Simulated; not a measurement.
# HoGe2Co2, PBE: a self-consistent calculation at fixed positions

Program: an electronic-structure code (development build), plane waves with its own PAW datasets. The cell is a known structure type with other elements put in, then strained and with its atoms displaced. It was generated, and needn't be a real material.

## Input

Lengths are in Å, energies in eV and positions fractional. Keys for the starting density, mixing and convergence are left out.

```yaml
crystal:
  lattice:
    - [0.019084, 3.913505, 0.000215]
    - [3.935183, 0.019084, -0.022901]
    - [2.006213, 1.966022, -4.95029]
  atoms:
    - { symbol: Ho, position: [0.991232, 0.990848, 0.995473] }
    - { symbol: Ge, position: [0.388726, 0.364645, 0.260164] }
    - { symbol: Ge, position: [0.621657, 0.638574, 0.721017] }
    - { symbol: Co, position: [0.75292, 0.239895, 0.492864] }
    - { symbol: Co, position: [0.233581, 0.735011, 0.497813] }
kpoints:
  mp_grid: { grid: [5, 5, 4], shift: [0.0, 0.5, 0.0] }
magnetization:
  spin_polarized: false
scf:
  occupations: { method: fermi_dirac }
  lower_state_search: "off"
hamiltonian:
  pseudopotentials: { kind: paw }
  xc: pbe
basis:
  ecutwfc: 420
```

## Result

- Free energy: -30161.8261 eV per cell, -6032.3652 eV per atom (its zero depends on the PAW datasets)
- Energy extrapolated to zero smearing: -30161.4572 eV per cell
- Valence electrons: 83
- k-points at the start of the run: 51
- Spin: not polarised

Electrons near each atom are the smooth valence density's integral over a sphere (radii in Å: Ho 1.40, Ge 1.40, Co 1.39). The spheres may overlap, only waves up to 11 Å⁻¹ are summed, and the values aren't ionic charges.

| Atom | Electrons |
|---|---|
| Ho 1 | 19.04 |
| Ge 2 | 13.51 |
| Ge 3 | 13.56 |
| Co 4 | 17.15 |
| Co 5 | 17.13 |

Long-wave Fourier components of the smooth valence density, as its integral over the cell times exp(-iG·r), in electrons:

| h k l | d, Å | Re | Im |
|---|---|---|---|
| 0 0 1 | 4.939 | -15.7 | -0.56 |
| 0 1 1 | 3.670 | 0.85 | 0.61 |
| 0 1 0 | 3.641 | 0.88 | 0.99 |
| 1 0 0 | 3.639 | 1.02 | 1.44 |
| 1 0 1 | 3.638 | 1.76 | 0.87 |
| 1 1 1 | 2.788 | 7.19 | -1.55 |
| 1 -1 0 | 2.761 | 6.90 | 0.44 |
| 0 1 2 | 2.540 | 26.4 | 2.95 |
| 1 0 -1 | 2.520 | 23.2 | -0.91 |
| 1 0 2 | 2.519 | 27.8 | 2.71 |
| 0 1 -1 | 2.511 | 26.9 | -0.62 |
| 0 0 2 | 2.469 | 17.4 | 0.00 |
| 1 1 2 | 2.437 | 29.5 | 5.66 |
| 1 1 0 | 2.420 | 33.0 | 3.99 |

This state isn't known to be the ground state.
